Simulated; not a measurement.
# Ag2F6Rb2, a composed functional: a self-consistent calculation at fixed positions

Program: an electronic-structure code (development build), plane waves with its own PAW datasets. The cell is strained, with displaced atoms. It was generated, and needn't be a real material.

## Input

Lengths are in Å, energies in eV and positions fractional. Keys for the starting density, mixing and convergence are left out.

```yaml
crystal:
  lattice:
    - [-3.175592, 3.146647, 4.178403]
    - [3.174479, -3.195966, 4.214586]
    - [3.159672, 3.180046, -4.215422]
  atoms:
    - { symbol: Ag, position: [0.50652, 0.028525, 0.547552] }
    - { symbol: Ag, position: [0.941423, 0.465914, 0.451475] }
    - { symbol: F, position: [0.676098, 0.245715, 0.420076] }
    - { symbol: F, position: [0.287682, 0.671463, 0.505059] }
    - { symbol: Rb, position: [0.248382, 0.281432, 0.992886] }
    - { symbol: Rb, position: [0.76164, 0.74701, 0.987521] }
    - { symbol: F, position: [0.712214, 0.234124, 0.956589] }
    - { symbol: F, position: [0.293912, 0.311798, 0.507822] }
    - { symbol: F, position: [0.292356, 0.727779, 0.016434] }
    - { symbol: F, position: [0.781087, 0.731851, 0.481751] }
kpoints:
  mp_grid: { grid: [4, 4, 4], shift: [0.0, 0.0, 0.0] }
magnetization:
  spin_polarized: false
scf:
  occupations: { method: fermi_dirac }
  lower_state_search: "off"
hamiltonian:
  pseudopotentials: { kind: paw }
  xc: { exchange: b88, correlation: vwn5 }
basis:
  ecutwfc: 420
```

## Result

- Free energy: -26885.9056 eV per cell, -2688.5906 eV per atom (its zero depends on the PAW datasets)
- Energy extrapolated to zero smearing: -26885.8481 eV per cell
- Valence electrons: 98
- k-points at the start of the run: 36
- Spin: not polarised

Electrons near each atom are the smooth valence density's integral over a sphere (radii in Å: Ag 1.40, F 0.96, Rb 1.40). The spheres may overlap, only waves up to 11 Å⁻¹ are summed, and the values aren't ionic charges.

| Atom | Electrons |
|---|---|
| Ag 1 | 18.18 |
| Ag 2 | 18.24 |
| F 3 | 6.74 |
| F 4 | 6.67 |
| Rb 5 | 7.49 |
| Rb 6 | 7.48 |
| F 7 | 6.80 |
| F 8 | 6.67 |
| F 9 | 6.66 |
| F 10 | 6.72 |

Long-wave Fourier components of the smooth valence density, as the integral over the cell of the density times exp(-iG·r), in electrons:

| h k l | d, Å | Re | Im |
|---|---|---|---|
| 0 1 -1 | 5.080 | 4.59 | -3.42 |
| 1 0 -1 | 5.056 | 0.01 | 3.03 |
| 0 1 0 | 5.055 | -7.69 | -6.38 |
| 1 0 0 | 5.024 | -8.82 | 5.86 |
| 1 -1 0 | 4.487 | -28.7 | -1.78 |
| 0 0 1 | 4.465 | -29.4 | -1.56 |
| 1 1 -1 | 4.196 | 29.6 | 1.08 |
| 1 -1 -1 | 3.167 | 21.6 | 3.41 |
| 1 -1 1 | 3.163 | 19.3 | 6.64 |
| 0 2 -1 | 3.077 | -26.7 | -1.27 |
| 1 1 -2 | 3.071 | -21.8 | 0.71 |
| 2 0 -1 | 3.053 | -23.1 | -11.3 |
| 1 1 0 | 3.045 | -20.3 | 5.87 |
| 1 -2 1 | 2.695 | -1.81 | -1.94 |

This state isn't known to be the ground state.
